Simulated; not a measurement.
# Cl4Mg2, r2SCAN: a self-consistent calculation at fixed positions

Program: an electronic-structure code (development build), plane waves with its own PAW datasets. The cell is a slab in vacuum. It was generated, and needn't be a real material.

## Input

Lengths are in Å, energies in eV and positions fractional. Keys for the starting density, mixing and convergence are left out.

```yaml
crystal:
  lattice:
    - [3.47892, 0.0, 0.0]
    - [1.711358, -6.655005, 0.0]
    - [0.0, 0.0, 20.66573906]
  atoms:
    - { symbol: Cl, position: [0.185874, 0.161868, 0.41130878] }
    - { symbol: Cl, position: [0.761263, 0.951284, 0.54323844] }
    - { symbol: Cl, position: [0.446582, 0.632337, 0.45364939] }
    - { symbol: Cl, position: [0.007617, 0.384937, 0.58869122] }
    - { symbol: Mg, position: [0.736132, 0.976392, 0.44874069] }
    - { symbol: Mg, position: [0.447817, 0.640295, 0.56828472] }
kpoints:
  mp_grid: { grid: [5, 3, 1], shift: [0.0, 0.5, 0.0] }
magnetization:
  spin_polarized: false
scf:
  occupations: { method: fermi_dirac }
  lower_state_search: "off"
hamiltonian:
  pseudopotentials: { kind: paw }
  xc: r2scan
efield:
  axis: 3
  dipole_correction: true
basis:
  ecutwfc: 500
```

## Result

- Free energy: -8197.0096 eV per cell, -1366.1683 eV per atom (its zero depends on the PAW datasets)
- Energy extrapolated to zero smearing: -8197.0096 eV per cell
- Valence electrons: 48
- k-points at the start of the run: 8
- Spin: not polarised

Electrons near each atom are the smooth valence density's integral over a sphere (radii in Å: Cl 1.28, Mg 1.40). The spheres may overlap, only waves up to 11 Å⁻¹ are summed, and the values aren't ionic charges.

| Atom | Electrons |
|---|---|
| Cl 1 | 6.33 |
| Cl 2 | 6.41 |
| Cl 3 | 6.26 |
| Cl 4 | 6.25 |
| Mg 5 | 9.70 |
| Mg 6 | 8.91 |

Long-wave Fourier components of the smooth valence density, as its integral over the cell times exp(-iG·r), in electrons:

| h k l | d, Å | Re | Im |
|---|---|---|---|
| 0 0 1 | 20.666 | -43.4 | 0.80 |
| 0 0 2 | 10.333 | 30.9 | -1.19 |
| 0 0 3 | 6.889 | -14.7 | 0.92 |
| 0 1 0 | 6.655 | 3.37 | 5.08 |
| 0 1 1 | 6.335 | -5.71 | -12.0 |
| 0 1 -1 | 6.335 | -1.48 | 0.87 |
| 0 1 2 | 5.595 | 7.74 | 17.5 |
| 0 1 -2 | 5.595 | 0.46 | -4.21 |
| 0 0 4 | 5.166 | -0.70 | 0.00 |
| 0 1 3 | 4.786 | -8.71 | -19.3 |
| 0 1 -3 | 4.786 | -0.33 | 4.88 |
| 0 0 5 | 4.133 | 12.0 | -1.40 |
| 0 1 4 | 4.081 | 8.14 | 16.6 |
| 0 1 -4 | 4.081 | 0.81 | -3.97 |

This state isn't known to be the ground state.
